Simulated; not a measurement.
# Sb2Sc2Se, r2SCAN: a self-consistent calculation at fixed positions

Program: an electronic-structure code (development build), plane waves with its own PAW datasets. The cell is a known structure type with other elements put in, at an estimated volume. It was generated, and needn't be a real material.

## Input

Lengths are in Å, energies in eV and positions fractional. Keys for the starting density, mixing and convergence are left out.

```yaml
crystal:
  lattice:
    - [1.981697, 3.432396, 0.0]
    - [-1.981697, 3.432396, 0.0]
    - [0.0, -2.288264, 9.443818]
  atoms:
    - { symbol: Sb, position: [0.3942, 0.3942, 0.1826] }
    - { symbol: Sb, position: [0.6058, 0.6058, 0.8174] }
    - { symbol: Sc, position: [0.7854, 0.7854, 0.3562] }
    - { symbol: Sc, position: [0.2146, 0.2146, 0.6438] }
    - { symbol: Se, position: [0.0, 0.0, 0.0] }
kpoints:
  mp_grid: { grid: [5, 5, 2], shift: [0.0, 0.0, 0.5] }
magnetization:
  spin_polarized: false
scf:
  occupations: { method: methfessel_paxton, width: 0.0165 }
  lower_state_search: "off"
hamiltonian:
  pseudopotentials: { kind: paw }
  xc: r2scan
basis:
  ecutwfc: 500
```

## Result

- Free energy: -22756.8494 eV per cell, -4551.3699 eV per atom (its zero depends on the PAW datasets)
- Energy extrapolated to zero smearing: -22756.8494 eV per cell
- Valence electrons: 68
- k-points at the start of the run: 15
- Spin: not polarised

Electrons near each atom are the smooth valence density's integral over a sphere (radii in Å: Sb 1.40, Sc 1.40, Se 1.40). The spheres may overlap, only waves up to 11 Å⁻¹ are summed, and the values aren't ionic charges.

| Atom | Electrons |
|---|---|
| Sb 1 | 13.24 |
| Sb 2 | 13.24 |
| Sc 3 | 9.42 |
| Sc 4 | 9.42 |
| Se 5 | 14.92 |

Long-wave Fourier components of the smooth valence density, as its integral over the cell times exp(-iG·r), in electrons:

| h k l | d, Å | Re | Im |
|---|---|---|---|
| 0 0 1 | 9.444 | 14.1 | 0.00 |
| 0 0 2 | 4.722 | -6.26 | 0.00 |
| 0 1 0 | 3.408 | -0.71 | 0.00 |
| 1 0 0 | 3.408 | -0.71 | 0.00 |
| 1 1 -1 | 3.408 | -0.70 | 0.00 |
| 0 1 -1 | 3.336 | 3.99 | 0.00 |
| 1 0 -1 | 3.336 | 3.99 | 0.00 |
| 1 1 0 | 3.336 | 3.98 | 0.00 |
| 0 0 3 | 3.148 | 5.38 | 0.00 |
| 0 1 1 | 3.089 | 3.01 | 0.00 |
| 1 0 1 | 3.089 | 3.01 | 0.00 |
| 1 1 -2 | 3.089 | 3.00 | 0.00 |
| 0 1 -2 | 2.936 | 38.8 | 0.00 |
| 1 0 -2 | 2.936 | 38.8 | 0.00 |

This state isn't known to be the ground state.
